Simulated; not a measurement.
# S2Na2K2, PBE: a self-consistent calculation at fixed positions

Program: an electronic-structure code (development build), plane waves with its own PAW datasets. The cell is a known structure type with other elements put in, then strained and with its atoms displaced. It was generated, and needn't be a real material.

## Input

Lengths are in Å, energies in eV and positions fractional. Keys for the starting density, mixing and convergence are left out.

```yaml
crystal:
  lattice:
    - [4.720481, 0.067784, 0.027329]
    - [0.067784, 4.989339, 0.102732]
    - [0.044533, 0.167406, 7.636947]
  atoms:
    - { symbol: S, position: [0.235813, 0.263212, 0.208289] }
    - { symbol: S, position: [0.787029, 0.699684, 0.79905] }
    - { symbol: Na, position: [0.726543, 0.258826, 0.037579] }
    - { symbol: Na, position: [0.240389, 0.692315, 0.989431] }
    - { symbol: K, position: [0.267817, 0.257025, 0.648072] }
    - { symbol: K, position: [0.721934, 0.794756, 0.363398] }
kpoints:
  mp_grid: { grid: [4, 4, 3], shift: [0.0, 0.5, 0.0] }
magnetization:
  spin_polarized: false
scf:
  occupations: { method: fermi_dirac }
  lower_state_search: "off"
hamiltonian:
  pseudopotentials: { kind: paw }
  xc: pbe
basis:
  ecutwfc: 420
```

## Result

- Free energy: -7858.5845 eV per cell, -1309.7641 eV per atom (its zero depends on the PAW datasets)
- Energy extrapolated to zero smearing: -7858.5845 eV per cell
- Valence electrons: 48
- k-points at the start of the run: 24
- Spin: not polarised

Electrons near each atom are the smooth valence density's integral over a sphere (radii in Å: S 1.32, Na 1.40, K 1.40). The spheres may overlap, only waves up to 11 Å⁻¹ are summed, and the values aren't ionic charges.

| Atom | Electrons |
|---|---|
| S 1 | 5.25 |
| S 2 | 5.23 |
| Na 3 | 8.34 |
| Na 4 | 8.35 |
| K 5 | 7.81 |
| K 6 | 7.81 |

Long-wave Fourier components of the smooth valence density, as the integral over the cell of the density times exp(-iG·r), in electrons:

| h k l | d, Å | Re | Im |
|---|---|---|---|
| 0 0 1 | 7.631 | 9.74 | -1.09 |
| 0 1 0 | 4.984 | -3.49 | -0.99 |
| 1 0 0 | 4.719 | -1.11 | -0.25 |
| 0 1 1 | 4.256 | -4.95 | -2.94 |
| 0 1 -1 | 4.095 | -4.18 | 2.17 |
| 1 0 1 | 4.033 | 5.01 | 0.70 |
| 1 0 -1 | 3.994 | -3.24 | -1.51 |
| 0 0 2 | 3.816 | 4.52 | -1.85 |
| 1 1 0 | 3.475 | -4.63 | 4.70 |
| 1 -1 0 | 3.381 | 3.06 | 1.60 |
| 1 1 1 | 3.208 | 17.8 | 1.14 |
| 1 1 -1 | 3.119 | 17.7 | 3.77 |
| 1 -1 -1 | 3.115 | -21.1 | -2.28 |
| 0 1 2 | 3.094 | -18.7 | 2.38 |

This state isn't known to be the ground state.
